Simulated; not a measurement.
# TaN, PBE: a self-consistent calculation at fixed positions

Program: an electronic-structure code (development build), plane waves with its own PAW datasets. The cell is a known structure type with other elements put in, then strained and with its atoms displaced. It was generated, and needn't be a real material.

## Input

Lengths are in Å, energies in eV and positions fractional. Keys for the starting density, mixing and convergence are left out.

```yaml
crystal:
  lattice:
    - [8.1e-05, 2.223523, 2.225052]
    - [2.199953, 0.006672, 2.21846]
    - [2.216352, 2.233331, -0.009728]
  atoms:
    - { symbol: Ta, position: [0.489032, 0.508429, 0.501219] }
    - { symbol: "N", position: [0.00256, 0.000377, 0.997523] }
kpoints:
  mp_grid: { grid: [7, 7, 7], shift: [0.0, 0.0, 0.5] }
magnetization:
  spin_polarized: false
scf:
  occupations: { method: fermi_dirac }
  lower_state_search: "off"
hamiltonian:
  pseudopotentials: { kind: paw }
  xc: pbe
basis:
  ecutwfc: 420
```

## Result

- Free energy: -10317.9074 eV per cell, -5158.9537 eV per atom (its zero depends on the PAW datasets)
- Energy extrapolated to zero smearing: -10317.8891 eV per cell
- Valence electrons: 18
- k-points at the start of the run: 172
- Spin: not polarised

Electrons near each atom are the smooth valence density's integral over a sphere (radii in Å: Ta 1.40, N 1.02). The spheres may overlap, only waves up to 11 Å⁻¹ are summed, and the values aren't ionic charges.

| Atom | Electrons |
|---|---|
| Ta 1 | 11.53 |
| N 2 | 5.08 |

Long-wave Fourier components of the smooth valence density, as its integral over the cell times exp(-iG·r), in electrons:

| h k l | d, Å | Re | Im |
|---|---|---|---|
| 0 0 1 | 2.577 | -2.42 | 0.09 |
| 1 1 1 | 2.562 | -2.39 | -0.05 |
| 1 0 0 | 2.562 | -2.38 | -0.42 |
| 0 1 0 | 2.552 | -2.37 | 0.28 |
| 1 1 0 | 2.227 | 6.70 | 0.02 |
| 1 0 1 | 2.225 | 6.69 | 0.26 |
| 0 1 1 | 2.208 | 6.59 | -0.22 |
| 0 1 -1 | 1.575 | 3.07 | -0.10 |
| 1 0 -1 | 1.574 | 3.05 | 0.10 |
| 1 1 2 | 1.573 | 3.05 | 0.02 |
| 2 1 1 | 1.573 | 3.05 | 0.11 |
| 1 2 1 | 1.562 | 2.98 | -0.08 |
| 1 -1 0 | 1.562 | 2.97 | 0.19 |
| 1 1 -1 | 1.346 | -0.25 | -0.05 |

This state isn't known to be the ground state.
